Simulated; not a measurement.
# Th4Ag2, PBE0: a self-consistent calculation at fixed positions

Program: an electronic-structure code (development build), plane waves with its own PAW datasets. The cell matches entry 1509560 of the Crystallography Open Database, at 0.991 times its volume per atom.

## Input

Lengths are in Å, energies in eV and positions fractional. Keys for the starting density, mixing and convergence are left out.

```yaml
crystal:
  lattice:
    - [0.0, 0.0, 5.826345]
    - [3.784034, -3.784034, 2.913173]
    - [3.784034, 3.784034, -2.913173]
  atoms:
    - { symbol: Th, position: [0.6585, 0.5, 0.817] }
    - { symbol: Th, position: [0.1585, 0.183, 0.5] }
    - { symbol: Th, position: [0.3415, 0.5, 0.183] }
    - { symbol: Th, position: [0.8415, 0.817, 0.5] }
    - { symbol: Ag, position: [0.25, 0.0, 0.0] }
    - { symbol: Ag, position: [0.75, 0.0, 0.0] }
kpoints:
  mp_grid: { grid: [2, 2, 2], shift: [0, 0, 0] }
magnetization:
  spin_polarized: false
scf:
  occupations: { method: fermi_dirac }
hamiltonian:
  pseudopotentials: { kind: paw }
  xc: pbe0
basis:
  ecutwfc: 420
```

## Result

The hybrid ran on the mesh above. Its free energy and density were then corrected to a 4×4×4 mesh, by adding the change that a PBE run showed between the two meshes.

- Free energy: -68116.3228 eV per cell, -11352.7205 eV per atom (its zero depends on the PAW datasets)
- Valence electrons: 86
- k-points at the start of the run: 4
- Spin: not polarised

Electrons near each atom are the smooth valence density's integral over a sphere (radii in Å: Th 1.40, Ag 1.40). The spheres may overlap, only waves up to 11 Å⁻¹ are summed, and the values aren't ionic charges.

| Atom | Electrons |
|---|---|
| Th 1 | 8.51 |
| Th 2 | 8.51 |
| Th 3 | 8.51 |
| Th 4 | 8.51 |
| Ag 5 | 18.28 |
| Ag 6 | 18.28 |

Long-wave Fourier components of the smooth valence density, as its integral over the cell times exp(-iG·r), in electrons:

| h k l | d, Å | Re | Im |
|---|---|---|---|
| 0 0 1 | 5.351 | 23.4 | 0.00 |
| 0 1 0 | 5.351 | 23.4 | 0.00 |
| 0 1 1 | 3.784 | 20.0 | 0.00 |
| 0 1 -1 | 3.784 | 20.0 | 0.00 |
| 1 0 1 | 2.927 | -10.7 | 0.00 |
| 1 0 -2 | 2.927 | 10.7 | 0.00 |
| 1 1 1 | 2.927 | 10.7 | 0.00 |
| 1 1 -2 | 2.927 | -10.7 | 0.00 |
| 1 2 0 | 2.927 | -10.7 | 0.00 |
| 1 2 -1 | 2.927 | 10.7 | 0.00 |
| 1 -1 0 | 2.927 | 10.7 | 0.00 |
| 1 -1 -1 | 2.927 | -10.7 | 0.00 |
| 2 1 -1 | 2.913 | -11.0 | 0.00 |
| 0 0 2 | 2.676 | 24.9 | 0.00 |

This state isn't known to be the ground state.
